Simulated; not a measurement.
# Fe2O4Ag2, PBE +U with spin-orbit coupling: a self-consistent calculation at fixed positions

Program: an electronic-structure code (development build), plane waves with its own PAW datasets. The cell is strained, with displaced atoms. It was generated, and needn't be a real material.

## Input

Lengths are in Å, energies in eV and positions fractional. Keys for the starting density, mixing and convergence are left out.

```yaml
crystal:
  lattice:
    - [1.521856, 2.617613, -0.001014]
    - [-1.520852, 2.617033, -0.002786]
    - [0.00723, -0.008949, 12.295084]
  atoms:
    - { symbol: Fe, position: [0.988074, 0.010203, 0.995605], spin: 4, spin_axis: [-0.59377, 0.73123, -0.33576] }
    - { symbol: Fe, position: [0.023188, 0.979914, 0.502809], spin: 4, spin_axis: [-0.59377, 0.73123, -0.33576] }
    - { symbol: O, position: [0.373875, 0.358357, 0.082358] }
    - { symbol: O, position: [0.684986, 0.625338, 0.575314] }
    - { symbol: O, position: [0.354972, 0.35125, 0.418381] }
    - { symbol: O, position: [0.651539, 0.647666, 0.923631] }
    - { symbol: Ag, position: [0.333064, 0.342973, 0.246952] }
    - { symbol: Ag, position: [0.682833, 0.629927, 0.754413] }
kpoints:
  mp_grid: { grid: [7, 7, 2], shift: [0.0, 0.0, 0.5] }
magnetization:
  noncollinear: true
  spin_orbit: true
scf:
  occupations: { method: methfessel_paxton, width: 0.0394 }
hamiltonian:
  pseudopotentials: { kind: paw_fr }
  xc: pbe
  hubbard:
    projectors: all-electron-ortho-atomic
    sites: [{ species: Fe, l: d, u_eff: 2.4 }]
basis:
  ecutwfc: 420
```

## Result

- Free energy: -26410.7596 eV per cell, -3301.3450 eV per atom (its zero depends on the PAW datasets)
- Energy extrapolated to zero smearing: -26410.7596 eV per cell
- Valence electrons: 94
- k-points at the start of the run: 98
- Spin: spinor wavefunctions
- Total spin moment of the cell: about (0.1, 0.3, 0.3) μB

Electrons near each atom are the smooth valence density's integral over a sphere (radii in Å: Fe 1.40, O 0.95, Ag 1.40). The spheres may overlap, only waves up to 11 Å⁻¹ are summed, and the values aren't ionic charges. The spin moments are the program's own, under a smooth weight round each atom that overlaps its neighbours', so an atom can show some of a neighbour's spin and they needn't add up to the total.

| Atom | Electrons | Spin moment (x, y, z), μB |
|---|---|---|
| Fe 1 | 16.04 | 3.65, -0.04, -1.47 |
| Fe 2 | 16.02 | -3.56, 0.26, 1.71 |
| O 3 | 5.72 | 0.63, -0.01, -0.25 |
| O 4 | 5.74 | -0.70, 0.05, 0.34 |
| O 5 | 5.70 | -0.62, 0.05, 0.30 |
| O 6 | 5.77 | 0.72, -0.01, -0.29 |
| Ag 7 | 18.15 | 0.01, 0.00, 0.00 |
| Ag 8 | 18.06 | 0.01, 0.00, 0.00 |

Eigenvalues of the Hubbard occupation matrices (spin and orbital together):

- Fe 1 3d: 0.10 0.11 0.12 0.28 0.32 0.99 0.99 1.00 1.00 1.00
- Fe 2 3d: 0.09 0.10 0.11 0.29 0.31 0.98 0.99 1.00 1.00 1.00

Long-wave Fourier components of the smooth valence density, as its integral over the cell times exp(-iG·r), in electrons:

| h k l | d, Å | Re | Im |
|---|---|---|---|
| 0 0 1 | 12.295 | 0.82 | 0.27 |
| 0 0 2 | 6.147 | 7.06 | 0.59 |
| 0 0 3 | 4.098 | -2.30 | 1.65 |
| 0 0 4 | 3.074 | 40.9 | 0.00 |
| 1 0 0 | 2.631 | 0.90 | 0.75 |
| 0 1 0 | 2.630 | -3.75 | -0.83 |
| 1 1 0 | 2.617 | 6.93 | -0.14 |
| 1 0 1 | 2.573 | -26.9 | 4.48 |
| 0 1 -1 | 2.573 | 23.2 | -0.45 |
| 1 0 -1 | 2.573 | 24.7 | 0.01 |
| 0 1 1 | 2.571 | -23.2 | -2.48 |
| 1 1 -1 | 2.561 | -26.7 | -0.44 |
| 1 1 1 | 2.559 | 27.9 | 0.92 |
| 0 0 5 | 2.459 | 2.36 | 3.34 |

This state isn't known to be the ground state.
